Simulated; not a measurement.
# Li4Zn2Sn2Se8, revPBE: a self-consistent calculation at fixed positions

Program: an electronic-structure code (development build), plane waves with its own PAW datasets. The cell is a slab in vacuum. It was generated, and needn't be a real material.

## Input

Lengths are in Å, energies in eV and positions fractional. Keys for the starting density, mixing and convergence are left out.

```yaml
crystal:
  lattice:
    - [8.46976, 0.0, 0.0]
    - [0.11257, -7.116716, 0.0]
    - [0.0, 0.0, 21.39958812]
  atoms:
    - { symbol: Li, position: [0.339816, 0.151322, 0.56478679] }
    - { symbol: Li, position: [0.860511, 0.833383, 0.39720391] }
    - { symbol: Li, position: [0.065081, 0.695142, 0.56376662] }
    - { symbol: Li, position: [0.58854, 0.340025, 0.40438754] }
    - { symbol: Zn, position: [0.595747, 0.686589, 0.56359091] }
    - { symbol: Zn, position: [0.118331, 0.355984, 0.40375046] }
    - { symbol: Sn, position: [0.340231, 0.823962, 0.4047548] }
    - { symbol: Sn, position: [0.819004, 0.150214, 0.56000908] }
    - { symbol: Se, position: [0.350198, 0.83388, 0.59231878] }
    - { symbol: Se, position: [0.852072, 0.176141, 0.4420146] }
    - { symbol: Se, position: [0.595088, 0.348819, 0.60279609] }
    - { symbol: Se, position: [0.095671, 0.664732, 0.43886582] }
    - { symbol: Se, position: [0.842595, 0.861593, 0.59300583] }
    - { symbol: Se, position: [0.347576, 0.166288, 0.42994916] }
    - { symbol: Se, position: [0.592977, 0.679877, 0.44690723] }
    - { symbol: Se, position: [0.123072, 0.2939, 0.59833568] }
kpoints:
  mp_grid: { grid: [2, 3, 1], shift: [0.0, 0.5, 0.0] }
magnetization:
  spin_polarized: false
scf:
  occupations: { method: gaussian, width: 0.0635 }
  lower_state_search: "off"
hamiltonian:
  pseudopotentials: { kind: paw }
  xc: revpbe
efield:
  axis: 3
  dipole_correction: true
basis:
  ecutwfc: 420
```

## Result

- Free energy: -63321.2234 eV per cell, -3957.5765 eV per atom (its zero depends on the PAW datasets)
- Energy extrapolated to zero smearing: -63321.2087 eV per cell
- Valence electrons: 192
- k-points at the start of the run: 4
- Spin: not polarised

Electrons near each atom are the smooth valence density's integral over a sphere (radii in Å: Li 1.40, Zn 1.40, Sn 1.40, Se 1.40). The spheres may overlap, only waves up to 11 Å⁻¹ are summed, and the values aren't ionic charges.

| Atom | Electrons |
|---|---|
| Li 1 | 3.03 |
| Li 2 | 2.57 |
| Li 3 | 2.69 |
| Li 4 | 2.64 |
| Zn 5 | 11.26 |
| Zn 6 | 11.14 |
| Sn 7 | 12.31 |
| Sn 8 | 12.48 |
| Se 9 | 14.96 |
| Se 10 | 15.06 |
| Se 11 | 14.97 |
| Se 12 | 15.15 |
| Se 13 | 15.36 |
| Se 14 | 15.10 |
| Se 15 | 15.08 |
| Se 16 | 14.84 |

Long-wave Fourier components of the smooth valence density, as the integral over the cell of the density times exp(-iG·r), in electrons:

| h k l | d, Å | Re | Im |
|---|---|---|---|
| 0 0 1 | 21.400 | -166 | 6.89 |
| 0 0 2 | 10.700 | 98.6 | -8.40 |
| 1 0 0 | 8.469 | -4.23 | -2.59 |
| 1 0 1 | 7.875 | -10.9 | -3.11 |
| 1 0 -1 | 7.875 | 17.8 | 3.70 |
| 0 0 3 | 7.133 | -14.2 | 2.14 |
| 0 1 0 | 7.117 | 6.85 | 0.81 |
| 0 1 1 | 6.753 | -3.94 | 1.43 |
| 0 1 -1 | 6.753 | -8.37 | -4.88 |
| 1 0 2 | 6.640 | 22.1 | 11.0 |
| 1 0 -2 | 6.640 | -25.3 | -0.25 |
| 0 1 2 | 5.926 | 1.62 | -2.07 |
| 0 1 -2 | 5.926 | 6.80 | 9.83 |
| 1 1 0 | 5.491 | 5.18 | -17.0 |

This state isn't known to be the ground state.
